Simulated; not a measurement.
# Nd2Pd2K2O6, a composed functional: a self-consistent calculation at fixed positions

Program: an electronic-structure code (development build), plane waves with its own PAW datasets. The cell matches entry 4307585 of the Crystallography Open Database, at 0.960 times its volume per atom.

## Input

Lengths are in Å, energies in eV and positions fractional. Keys for the starting density, mixing and convergence are left out.

```yaml
crystal:
  lattice:
    - [6.51344608, 1.94555495, 0.0]
    - [6.51344608, -1.94555495, 0.0]
    - [1.87832567, 0.0, -7.02472395]
  atoms:
    - { symbol: Nd, position: [0.65034, 0.65034, 0.92053] }
    - { symbol: Nd, position: [0.34966, 0.34966, 0.07947] }
    - { symbol: Pd, position: [0.00657, 0.00657, 0.22218] }
    - { symbol: Pd, position: [0.99343, 0.99343, 0.77782] }
    - { symbol: K, position: [0.35705, 0.35705, 0.56401] }
    - { symbol: K, position: [0.64295, 0.64295, 0.43599] }
    - { symbol: O, position: [0.8318, 0.8318, 0.8674] }
    - { symbol: O, position: [0.1682, 0.1682, 0.1326] }
    - { symbol: O, position: [0.4937, 0.4937, 0.8019] }
    - { symbol: O, position: [0.5063, 0.5063, 0.1981] }
    - { symbol: O, position: [0.1516, 0.1516, 0.7212] }
    - { symbol: O, position: [0.8484, 0.8484, 0.2788] }
kpoints:
  mp_grid: { grid: [5, 5, 3], shift: [0.5, 0.5, 0.0] }
magnetization:
  spin_polarized: false
scf:
  occupations: { method: gaussian, width: 0.2993 }
  lower_state_search: standard
hamiltonian:
  pseudopotentials: { kind: paw }
  xc: { exchange: r2scan, correlation: pbe }
basis:
  ecutwfc: 500
```

## Result

- Free energy: -35160.6755 eV per cell, -2930.0563 eV per atom (its zero depends on the PAW datasets)
- Energy extrapolated to zero smearing: -35160.2067 eV per cell
- Valence electrons: 118
- k-points at the start of the run: 24
- Spin: not polarised

Electrons near each atom are the smooth valence density's integral over a sphere (radii in Å: Nd 1.40, Pd 1.40, K 1.40, O 0.95). The spheres may overlap, only waves up to 11 Å⁻¹ are summed, and the values aren't ionic charges.

| Atom | Electrons |
|---|---|
| Nd 1 | 11.55 |
| Nd 2 | 11.55 |
| Pd 3 | 17.85 |
| Pd 4 | 17.85 |
| K 5 | 7.90 |
| K 6 | 7.90 |
| O 7 | 5.72 |
| O 8 | 5.72 |
| O 9 | 5.82 |
| O 10 | 5.82 |
| O 11 | 5.70 |
| O 12 | 5.70 |

Long-wave Fourier components of the smooth valence density, as its integral over the cell times exp(-iG·r), in electrons:

| h k l | d, Å | Re | Im |
|---|---|---|---|
| 0 0 1 | 7.025 | 21.4 | 0.00 |
| 1 1 0 | 6.292 | 23.3 | 0.00 |
| 1 1 1 | 5.437 | 6.99 | 0.00 |
| 1 1 -1 | 4.181 | -0.57 | 0.00 |
| 1 0 0 | 3.717 | 10.4 | 0.00 |
| 0 1 0 | 3.717 | 10.4 | 0.00 |
| 0 0 2 | 3.512 | -25.8 | 0.00 |
| 1 1 2 | 3.472 | -25.0 | 0.00 |
| 0 1 1 | 3.395 | 0.68 | 0.00 |
| 1 0 1 | 3.395 | 0.68 | 0.00 |
| 2 2 1 | 3.196 | -2.69 | 0.00 |
| 1 0 -1 | 3.187 | 3.48 | 0.00 |
| 0 1 -1 | 3.187 | 3.48 | 0.00 |
| 2 2 0 | 3.146 | 0.56 | 0.00 |

This state isn't known to be the ground state.
